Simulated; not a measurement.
# Mo2Ta2N2, PBE +U: a self-consistent calculation at fixed positions

Program: an electronic-structure code (development build), plane waves with its own PAW datasets. The cell matches entry 1525430 of the Crystallography Open Database, at 0.992 times its volume per atom.

## Input

Lengths are in Å, energies in eV and positions fractional. Keys for the starting density, mixing and convergence are left out.

```yaml
crystal:
  lattice:
    - [3.072636, 0.0, 0.0]
    - [0.0, 3.072636, 0.0]
    - [0.0, 0.0, 7.778826]
  atoms:
    - { symbol: Mo, position: [0.0, 0.5, 0.9], spin: 2, spin_axis: [1.0, 0.0, 0.0] }
    - { symbol: Mo, position: [0.5, 0.0, 0.1], spin: 2, spin_axis: [-0.5, 0.86602, 0.0] }
    - { symbol: Ta, position: [0.0, 0.5, 0.335] }
    - { symbol: Ta, position: [0.5, 0.0, 0.665] }
    - { symbol: "N", position: [0.0, 0.5, 0.617] }
    - { symbol: "N", position: [0.5, 0.0, 0.383] }
kpoints:
  mp_grid: { grid: [6, 6, 3], shift: [0.0, 0.0, 0.5] }
magnetization:
  noncollinear: true
  spin_orbit: false
scf:
  occupations: { method: gaussian, width: 0.0129 }
hamiltonian:
  pseudopotentials: { kind: paw }
  xc: pbe
  hubbard:
    projectors: all-electron-ortho-atomic
    sites: [{ species: Mo, l: d, u_eff: 1.27 }]
basis:
  ecutwfc: 420
```

## Result

- Free energy: -30545.9234 eV per cell, -5090.9872 eV per atom (its zero depends on the PAW datasets)
- Energy extrapolated to zero smearing: -30545.9232 eV per cell
- Valence electrons: 64
- k-points at the start of the run: 72
- Spin: spinor wavefunctions
- Total spin moment of the cell: about (0.1, 0.2, 0.0) μB

Electrons near each atom are the smooth valence density's integral over a sphere (radii in Å: Mo 1.40, Ta 1.40, N 1.02). The spheres may overlap, only waves up to 11 Å⁻¹ are summed, and the values aren't ionic charges. The spin moments are the program's own, under a smooth weight round each atom that overlaps its neighbours', so an atom can show some of a neighbour's spin and they needn't add up to the total.

| Atom | Electrons | Spin moment (x, y, z), μB |
|---|---|---|
| Mo 1 | 13.01 | 0.02, 0.03, 0.00 |
| Mo 2 | 13.01 | 0.02, 0.03, 0.00 |
| Ta 3 | 11.55 | 0.01, 0.03, 0.00 |
| Ta 4 | 11.55 | 0.01, 0.03, 0.00 |
| N 5 | 5.11 | 0.01, 0.01, 0.00 |
| N 6 | 5.11 | 0.01, 0.01, 0.00 |

Eigenvalues of the Hubbard occupation matrices (spin and orbital together):

- Mo 1 4d: 0.39 0.39 0.45 0.46 0.58 0.59 0.60 0.60 0.61 0.61
- Mo 2 4d: 0.39 0.39 0.45 0.46 0.58 0.59 0.60 0.60 0.61 0.61

Long-wave Fourier components of the smooth valence density, as its integral over the cell times exp(-iG·r), in electrons:

| h k l | d, Å | Re | Im |
|---|---|---|---|
| 0 0 1 | 7.779 | 1.88 | 0.00 |
| 0 0 2 | 3.889 | -1.35 | 0.00 |
| 0 1 1 | 2.858 | 0.00 | -2.27 |
| 0 1 -1 | 2.858 | 0.00 | 2.27 |
| 1 0 1 | 2.858 | 0.00 | 2.27 |
| 1 0 -1 | 2.858 | 0.00 | -2.27 |
| 0 0 3 | 2.593 | 10.1 | 0.00 |
| 0 1 2 | 2.411 | 0.00 | -14.2 |
| 0 1 -2 | 2.411 | 0.00 | 14.2 |
| 1 0 2 | 2.411 | 0.00 | 14.2 |
| 1 0 -2 | 2.411 | 0.00 | -14.2 |
| 1 1 0 | 2.173 | -22.8 | 0.00 |
| 1 -1 0 | 2.173 | -22.8 | 0.00 |
| 1 1 1 | 2.093 | -0.33 | 0.00 |

This state isn't known to be the ground state.
